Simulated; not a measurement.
# Na4O4Ni2I, a composed functional: a self-consistent calculation at fixed positions

Program: an electronic-structure code (development build), plane waves with its own PAW datasets. The cell is a crystal's, with a point defect. It was generated, and needn't be a real material.

## Input

Lengths are in Å, energies in eV and positions fractional. Keys for the starting density, mixing and convergence are left out.

```yaml
crystal:
  lattice:
    - [-0.083592, 6.560863, -0.395427]
    - [4.791331, -0.061441, 0.03836]
    - [2.334659, 1.913387, -5.409405]
  atoms:
    - { symbol: Na, position: [0.153857, 0.314417, 0.368279] }
    - { symbol: Na, position: [0.671083, 0.326903, 0.352632] }
    - { symbol: Na, position: [0.330346, 0.678289, 0.635035] }
    - { symbol: Na, position: [0.810643, 0.660664, 0.647515] }
    - { symbol: O, position: [0.169519, 0.838894, 0.287495] }
    - { symbol: O, position: [0.694436, 0.840583, 0.264534] }
    - { symbol: O, position: [0.31903, 0.118173, 0.718009] }
    - { symbol: O, position: [0.823929, 0.146458, 0.729033] }
    - { symbol: Ni, position: [0.990299, 0.016294, 0.996496] }
    - { symbol: Ni, position: [0.489238, 0.000928, 0.990472] }
    - { symbol: I, position: [0.001949, 0.514818, 0.988291] }
kpoints:
  mp_grid: { grid: [3, 4, 4], shift: [0.5, 0.5, 0.5] }
magnetization:
  spin_polarized: false
scf:
  occupations: { method: fermi_dirac, width: 0.0609 }
  lower_state_search: "off"
hamiltonian:
  pseudopotentials: { kind: paw }
  xc: { exchange: { rpw86: 0.2, slater: 0.8 }, correlation: pbe }
total_charge: -1
basis:
  ecutwfc: 420
```

## Result

- Free energy: -26935.7158 eV per cell, -2448.7014 eV per atom (its zero depends on the PAW datasets)
- Energy extrapolated to zero smearing: -26935.6671 eV per cell
- Valence electrons: 114
- k-points at the start of the run: 24
- Spin: not polarised

Electrons near each atom are the smooth valence density's integral over a sphere (radii in Å: Na 1.40, O 0.95, Ni 1.38, I 1.40). The spheres may overlap, only waves up to 11 Å⁻¹ are summed, and the values aren't ionic charges.

| Atom | Electrons |
|---|---|
| Na 1 | 8.47 |
| Na 2 | 8.68 |
| Na 3 | 8.71 |
| Na 4 | 8.45 |
| O 5 | 5.45 |
| O 6 | 5.49 |
| O 7 | 5.47 |
| O 8 | 5.48 |
| Ni 9 | 17.92 |
| Ni 10 | 17.23 |
| I 11 | 15.53 |

Long-wave Fourier components of the smooth valence density, as its integral over the cell times exp(-iG·r), in electrons:

| h k l | d, Å | Re | Im |
|---|---|---|---|
| 1 0 0 | 6.043 | 15.6 | 0.88 |
| 0 0 1 | 5.301 | 22.7 | 2.48 |
| 1 0 1 | 5.101 | 14.2 | 0.19 |
| 0 1 0 | 4.387 | 17.1 | 0.27 |
| 0 1 1 | 4.343 | 20.4 | 0.77 |
| 1 -1 0 | 3.899 | -12.7 | -0.17 |
| 1 1 1 | 3.795 | -10.4 | -0.02 |
| 1 0 -1 | 3.381 | 10.2 | 1.91 |
| 1 -1 -1 | 3.308 | -10.8 | 2.50 |
| 1 1 0 | 3.281 | -10.3 | -3.37 |
| 2 0 1 | 3.226 | 17.8 | 4.68 |
| 2 0 0 | 3.021 | 11.3 | 1.99 |
| 1 -1 1 | 2.997 | -9.96 | -1.40 |
| 1 1 2 | 2.922 | -10.9 | -1.06 |

This state isn't known to be the ground state.
